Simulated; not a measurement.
# La2O4, a composed functional: a self-consistent calculation at fixed positions

Program: an electronic-structure code (development build), plane waves with its own PAW datasets. The cell is a known structure type with other elements put in, then strained and with its atoms displaced. It was generated, and needn't be a real material.

## Input

Lengths are in Å, energies in eV and positions fractional. Keys for the starting density, mixing and convergence are left out.

```yaml
crystal:
  lattice:
    - [3.771006, -0.004955, -0.003174]
    - [-0.004955, 3.730064, -0.007278]
    - [-0.005303, -0.01216, 6.203855]
  atoms:
    - { symbol: La, position: [0.262122, 0.255171, 0.17231] }
    - { symbol: La, position: [0.727271, 0.753607, 0.823503] }
    - { symbol: O, position: [0.278498, 0.249973, 0.625482] }
    - { symbol: O, position: [0.774759, 0.737693, 0.378502] }
    - { symbol: O, position: [0.756143, 0.245608, 0.01019] }
    - { symbol: O, position: [0.248941, 0.766396, 0.992073] }
kpoints:
  mp_grid: { grid: [5, 5, 3], shift: [0.0, 0.5, 0.5] }
magnetization:
  spin_polarized: false
scf:
  occupations: { method: fermi_dirac }
  lower_state_search: "off"
hamiltonian:
  pseudopotentials: { kind: paw }
  xc: { exchange: r2scan, correlation: pbe }
basis:
  ecutwfc: 500
```

## Result

- Free energy: -14804.8607 eV per cell, -2467.4768 eV per atom (its zero depends on the PAW datasets)
- Energy extrapolated to zero smearing: -14804.7210 eV per cell
- Valence electrons: 46
- k-points at the start of the run: 38
- Spin: not polarised

Electrons near each atom are the smooth valence density's integral over a sphere (radii in Å: La 1.40, O 0.95). The spheres may overlap, only waves up to 11 Å⁻¹ are summed, and the values aren't ionic charges.

| Atom | Electrons |
|---|---|
| La 1 | 8.65 |
| La 2 | 8.61 |
| O 3 | 5.39 |
| O 4 | 5.38 |
| O 5 | 5.98 |
| O 6 | 5.99 |

Long-wave Fourier components of the smooth valence density, as its integral over the cell times exp(-iG·r), in electrons:

| h k l | d, Å | Re | Im |
|---|---|---|---|
| 0 0 1 | 6.204 | 10.9 | 0.12 |
| 1 0 0 | 3.771 | -1.11 | -0.03 |
| 0 1 0 | 3.730 | 0.22 | -0.05 |
| 1 0 -1 | 3.225 | 0.92 | 1.16 |
| 1 0 1 | 3.220 | -1.28 | -1.60 |
| 0 1 -1 | 3.202 | 2.97 | -0.69 |
| 0 1 1 | 3.191 | -1.23 | 0.29 |
| 0 0 2 | 3.102 | 4.52 | -0.28 |
| 1 -1 0 | 2.655 | 5.99 | -1.46 |
| 1 1 0 | 2.648 | -6.04 | 0.56 |
| 1 -1 1 | 2.443 | -11.2 | 1.21 |
| 1 -1 -1 | 2.440 | -10.0 | 0.91 |
| 1 1 -1 | 2.439 | 10.4 | -0.98 |
| 1 1 1 | 2.432 | 10.9 | -1.22 |

This state isn't known to be the ground state.
